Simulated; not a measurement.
# LiNa2, a composed functional: a self-consistent calculation at fixed positions

Program: an electronic-structure code (development build), plane waves with its own PAW datasets. The cell is a known structure type with other elements put in, at an estimated volume. It was generated, and needn't be a real material.

## Input

Lengths are in Å, energies in eV and positions fractional. Keys for the starting density, mixing and convergence are left out.

```yaml
crystal:
  lattice:
    - [0.0, 3.321709, 3.321709]
    - [3.321709, 0.0, 3.321709]
    - [3.321709, 3.321709, 0.0]
  atoms:
    - { symbol: Li, position: [0.0, 0.0, 0.0] }
    - { symbol: Na, position: [0.25, 0.25, 0.25] }
    - { symbol: Na, position: [0.75, 0.75, 0.75] }
kpoints:
  mp_grid: { grid: [5, 5, 5], shift: [0.0, 0.0, 0.0] }
magnetization:
  spin_polarized: false
scf:
  occupations: { method: gaussian, width: 0.0556 }
  lower_state_search: "off"
hamiltonian:
  pseudopotentials: { kind: paw }
  xc: { exchange: { slater: 0.17, pbe: 0.83 }, correlation: lyp }
basis:
  ecutwfc: 420
```

## Result

- Free energy: -3166.8563 eV per cell, -1055.6188 eV per atom (its zero depends on the PAW datasets)
- Energy extrapolated to zero smearing: -3166.8538 eV per cell
- Valence electrons: 21
- k-points at the start of the run: 10
- Spin: not polarised

Electrons near each atom are the smooth valence density's integral over a sphere (radii in Å: Li 1.40, Na 1.40). The spheres may overlap, only waves up to 11 Å⁻¹ are summed, and the values aren't ionic charges.

| Atom | Electrons |
|---|---|
| Li 1 | 2.57 |
| Na 2 | 8.37 |
| Na 3 | 8.37 |

Long-wave Fourier components of the smooth valence density, as its integral over the cell times exp(-iG·r), in electrons:

| h k l | d, Å | Re | Im |
|---|---|---|---|
| 0 0 1 | 3.836 | 2.03 | 0.00 |
| 0 1 0 | 3.836 | 2.03 | 0.00 |
| 1 0 0 | 3.836 | 2.03 | 0.00 |
| 1 1 1 | 3.836 | 2.03 | 0.00 |
| 0 1 1 | 3.322 | -11.9 | 0.00 |
| 1 0 1 | 3.322 | -11.9 | 0.00 |
| 1 1 0 | 3.322 | -11.9 | 0.00 |
| 0 1 -1 | 2.349 | 13.4 | 0.00 |
| 1 0 -1 | 2.349 | 13.4 | 0.00 |
| 1 1 2 | 2.349 | 13.4 | 0.00 |
| 1 2 1 | 2.349 | 13.4 | 0.00 |
| 1 -1 0 | 2.349 | 13.4 | 0.00 |
| 2 1 1 | 2.349 | 13.4 | 0.00 |
| 1 1 -1 | 2.003 | 1.49 | 0.00 |

This state isn't known to be the ground state.
